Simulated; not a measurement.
# Pd2Se10Cu2K2, r2SCAN: a self-consistent calculation at fixed positions

Program: an electronic-structure code (development build), plane waves with its own PAW datasets. The cell is a crystal's, with a point defect. It was generated, and needn't be a real material. It carries a charge of -1 e.

## Input

Lengths are in Å, energies in eV and positions fractional. Keys for the starting density, mixing and convergence are left out.

```yaml
crystal:
  lattice:
    - [6.271575, -0.048555, -0.021821]
    - [-0.057428, 6.882786, 0.220461]
    - [-1.975126, 0.277673, 9.320616]
  atoms:
    - { symbol: Pd, position: [0.488136, 0.999414, 0.500055] }
    - { symbol: Pd, position: [0.526512, 0.502847, 0.505899] }
    - { symbol: Se, position: [0.106684, 0.254783, 0.608619] }
    - { symbol: Cu, position: [0.879453, 0.733094, 0.378252] }
    - { symbol: Se, position: [0.728368, 0.257866, 0.616146] }
    - { symbol: Cu, position: [0.260489, 0.740107, 0.358796] }
    - { symbol: Se, position: [0.748846, 0.24228, 0.89511] }
    - { symbol: Se, position: [0.299663, 0.742037, 0.10528] }
    - { symbol: Se, position: [0.027585, 0.777385, 0.664255] }
    - { symbol: Se, position: [0.95043, 0.242584, 0.320431] }
    - { symbol: Se, position: [0.311234, 0.965112, 0.71862] }
    - { symbol: Se, position: [0.673356, 0.498161, 0.280982] }
    - { symbol: Se, position: [0.669908, 0.993685, 0.268848] }
    - { symbol: Se, position: [0.32048, 0.486653, 0.710092] }
    - { symbol: K, position: [0.263456, 0.25907, 0.054891] }
    - { symbol: K, position: [0.73378, 0.735608, 0.942157] }
kpoints:
  mp_grid: { grid: [3, 3, 2], shift: [0.0, 0.0, 0.0] }
magnetization:
  spin_polarized: false
scf:
  occupations: { method: fermi_dirac }
  lower_state_search: "off"
hamiltonian:
  pseudopotentials: { kind: paw }
  xc: r2scan
total_charge: -1
basis:
  ecutwfc: 500
```

## Result

- Free energy: -85092.3288 eV per cell, -5318.2706 eV per atom (its zero depends on the PAW datasets)
- Energy extrapolated to zero smearing: -85092.2304 eV per cell
- Valence electrons: 253
- k-points at the start of the run: 10
- Spin: not polarised

Electrons near each atom are the smooth valence density's integral over a sphere (radii in Å: Pd 1.40, Se 1.40, Cu 1.40, K 1.40). The spheres may overlap, only waves up to 11 Å⁻¹ are summed, and the values aren't ionic charges.

| Atom | Electrons |
|---|---|
| Pd 1 | 17.29 |
| Pd 2 | 17.55 |
| Se 3 | 15.29 |
| Cu 4 | 18.75 |
| Se 5 | 15.32 |
| Cu 6 | 18.43 |
| Se 7 | 14.89 |
| Se 8 | 14.97 |
| Se 9 | 15.18 |
| Se 10 | 15.03 |
| Se 11 | 15.26 |
| Se 12 | 15.18 |
| Se 13 | 15.05 |
| Se 14 | 15.17 |
| K 15 | 7.82 |
| K 16 | 7.80 |

Long-wave Fourier components of the smooth valence density, as the integral over the cell of the density times exp(-iG·r), in electrons:

| h k l | d, Å | Re | Im |
|---|---|---|---|
| 0 0 1 | 9.300 | -68.4 | -7.65 |
| 0 1 0 | 6.873 | -2.40 | 9.07 |
| 1 0 0 | 6.131 | -14.2 | 2.92 |
| 1 0 -1 | 5.699 | -21.8 | -2.74 |
| 0 1 1 | 5.694 | 32.2 | -1.23 |
| 0 1 -1 | 5.375 | -27.6 | -6.85 |
| 1 0 1 | 4.686 | 25.6 | 0.60 |
| 0 0 2 | 4.650 | -16.0 | 1.33 |
| 1 -1 0 | 4.582 | -28.7 | -0.94 |
| 1 1 0 | 4.568 | 32.7 | -5.89 |
| 1 -1 -1 | 4.475 | -12.9 | 6.10 |
| 1 1 -1 | 4.304 | 8.59 | -2.71 |
| 1 0 -2 | 4.149 | 24.5 | -3.57 |
| 0 1 2 | 3.964 | -21.6 | -7.86 |

This state isn't known to be the ground state.
